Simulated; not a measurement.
# NaFeO2, revPBE0: a self-consistent calculation at fixed positions

Program: an electronic-structure code (development build), plane waves with its own PAW datasets. The cell matches entry 1010644 of the Crystallography Open Database, at 1.049 times its volume per atom.

## Input

Lengths are in Å, energies in eV and positions fractional. Keys for the starting density, mixing and convergence are left out.

```yaml
crystal:
  lattice:
    - [5.68005782, 0.0, 0.0]
    - [4.85182614, 2.95343701, 0.0]
    - [4.85182614, 1.36059231, 2.62137209]
  atoms:
    - { symbol: Na, position: [0.0, 0.0, 0.0] }
    - { symbol: Fe, position: [0.5, 0.5, 0.5], spin: 4.0 }
    - { symbol: O, position: [0.222, 0.222, 0.222] }
    - { symbol: O, position: [0.778, 0.778, 0.778] }
kpoints:
  mp_grid: { grid: [7, 7, 7], shift: [0, 0, 0] }
magnetization:
  spin_polarized: true
scf:
  occupations: { method: fermi_dirac }
hamiltonian:
  pseudopotentials: { kind: paw }
  xc: revpbe0
basis:
  ecutwfc: 420
```

## Result

- Free energy: -7107.8054 eV per cell, -1776.9513 eV per atom (its zero depends on the PAW datasets)
- Energy extrapolated to zero smearing: -7107.8054 eV per cell
- Valence electrons: 37
- k-points at the start of the run: 44
- Spin: collinear
- Total spin moment of the cell: about 5.0 μB

Electrons near each atom are the smooth valence density's integral over a sphere (radii in Å: Na 1.40, Fe 1.40, O 0.95). The spheres may overlap, only waves up to 11 Å⁻¹ are summed, and the values aren't ionic charges. The spin moments are the program's own, from other spheres that don't overlap.

| Atom | Electrons | Spin moment, μB |
|---|---|---|
| Na 1 | 8.33 | 0.00 |
| Fe 2 | 16.06 | 4.03 |
| O 3 | 5.80 | 0.30 |
| O 4 | 5.80 | 0.30 |

Long-wave Fourier components of the smooth valence density, as its integral over the cell times exp(-iG·r), in electrons:

| h k l | d, Å | Re | Im |
|---|---|---|---|
| 1 1 1 | 5.397 | -11.7 | 0.00 |
| 2 2 2 | 2.699 | 12.6 | 0.00 |
| 1 0 0 | 2.621 | -2.52 | 0.00 |
| 0 0 1 | 2.621 | -2.52 | 0.00 |
| 0 1 0 | 2.621 | -2.52 | 0.00 |
| 0 1 1 | 2.524 | 8.66 | 0.00 |
| 1 1 0 | 2.524 | 8.66 | 0.00 |
| 1 0 1 | 2.524 | 8.66 | 0.00 |
| 2 1 1 | 2.221 | 20.3 | 0.00 |
| 1 1 2 | 2.221 | 20.3 | 0.00 |
| 1 2 1 | 2.221 | 20.3 | 0.00 |
| 1 2 2 | 2.054 | 1.74 | 0.00 |
| 2 2 1 | 2.054 | 1.74 | 0.00 |
| 2 1 2 | 2.054 | 1.74 | 0.00 |

This state isn't known to be the ground state. A hybrid can settle in a wrong state on a partly filled d or f shell, so these values are doubtful.
